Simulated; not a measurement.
# Ca6O2Ge2, a composed functional: a self-consistent calculation at fixed positions

Program: an electronic-structure code (development build), plane waves with its own PAW datasets. The cell is strained, with displaced atoms. It was generated, and needn't be a real material.

## Input

Lengths are in Å, energies in eV and positions fractional. Keys for the starting density, mixing and convergence are left out.

```yaml
crystal:
  lattice:
    - [9.959956, -0.119321, 0.082909]
    - [-0.05966, 4.722529, 0.163999]
    - [0.041454, 0.163999, 4.754146]
  atoms:
    - { symbol: Ca, position: [0.261423, 0.505278, 0.00031] }
    - { symbol: Ca, position: [0.735366, 0.49118, 0.966226] }
    - { symbol: Ca, position: [0.984441, 0.518624, 0.518333] }
    - { symbol: Ca, position: [0.49612, 0.51125, 0.424912] }
    - { symbol: Ca, position: [0.261999, 0.021468, 0.501069] }
    - { symbol: Ca, position: [0.740804, 0.020549, 0.559473] }
    - { symbol: O, position: [0.27501, 0.586582, 0.484237] }
    - { symbol: O, position: [0.741979, 0.487633, 0.536881] }
    - { symbol: Ge, position: [0.021265, 0.050338, 0.068761] }
    - { symbol: Ge, position: [0.516263, 0.966443, 0.022701] }
kpoints:
  mp_grid: { grid: [2, 4, 4], shift: [0.0, 0.5, 0.5] }
magnetization:
  spin_polarized: false
scf:
  occupations: { method: fermi_dirac }
  lower_state_search: "off"
hamiltonian:
  pseudopotentials: { kind: paw }
  xc: { exchange: r2scan, correlation: pbesol }
basis:
  ecutwfc: 500
```

## Result

- Free energy: -20717.4523 eV per cell, -2071.7452 eV per atom (its zero depends on the PAW datasets)
- Energy extrapolated to zero smearing: -20717.4519 eV per cell
- Valence electrons: 100
- k-points at the start of the run: 16
- Spin: not polarised

Electrons near each atom are the smooth valence density's integral over a sphere (radii in Å: Ca 1.40, O 0.95, Ge 1.40). The spheres may overlap, only waves up to 11 Å⁻¹ are summed, and the values aren't ionic charges.

| Atom | Electrons |
|---|---|
| Ca 1 | 8.47 |
| Ca 2 | 8.66 |
| Ca 3 | 8.40 |
| Ca 4 | 8.57 |
| Ca 5 | 8.60 |
| Ca 6 | 8.54 |
| O 7 | 5.74 |
| O 8 | 5.77 |
| Ge 9 | 12.83 |
| Ge 10 | 12.97 |

Long-wave Fourier components of the smooth valence density, as its integral over the cell times exp(-iG·r), in electrons:

| h k l | d, Å | Re | Im |
|---|---|---|---|
| 1 0 0 | 9.956 | -4.06 | 0.31 |
| 2 0 0 | 4.978 | -2.00 | -2.78 |
| 0 0 1 | 4.745 | -1.61 | -4.27 |
| 0 1 0 | 4.713 | -1.85 | 0.46 |
| 1 0 1 | 4.314 | -7.31 | 0.24 |
| 1 -1 0 | 4.303 | -2.10 | 4.39 |
| 1 0 -1 | 4.253 | 5.70 | -0.92 |
| 1 1 0 | 4.218 | 3.93 | -7.59 |
| 2 -1 0 | 3.467 | 18.1 | -6.48 |
| 2 0 1 | 3.467 | 16.5 | -19.9 |
| 0 1 1 | 3.466 | 15.7 | -5.95 |
| 2 0 -1 | 3.404 | 17.8 | 4.37 |
| 2 1 0 | 3.380 | 14.9 | -6.73 |
| 3 0 0 | 3.319 | 7.74 | -0.04 |

This state isn't known to be the ground state.
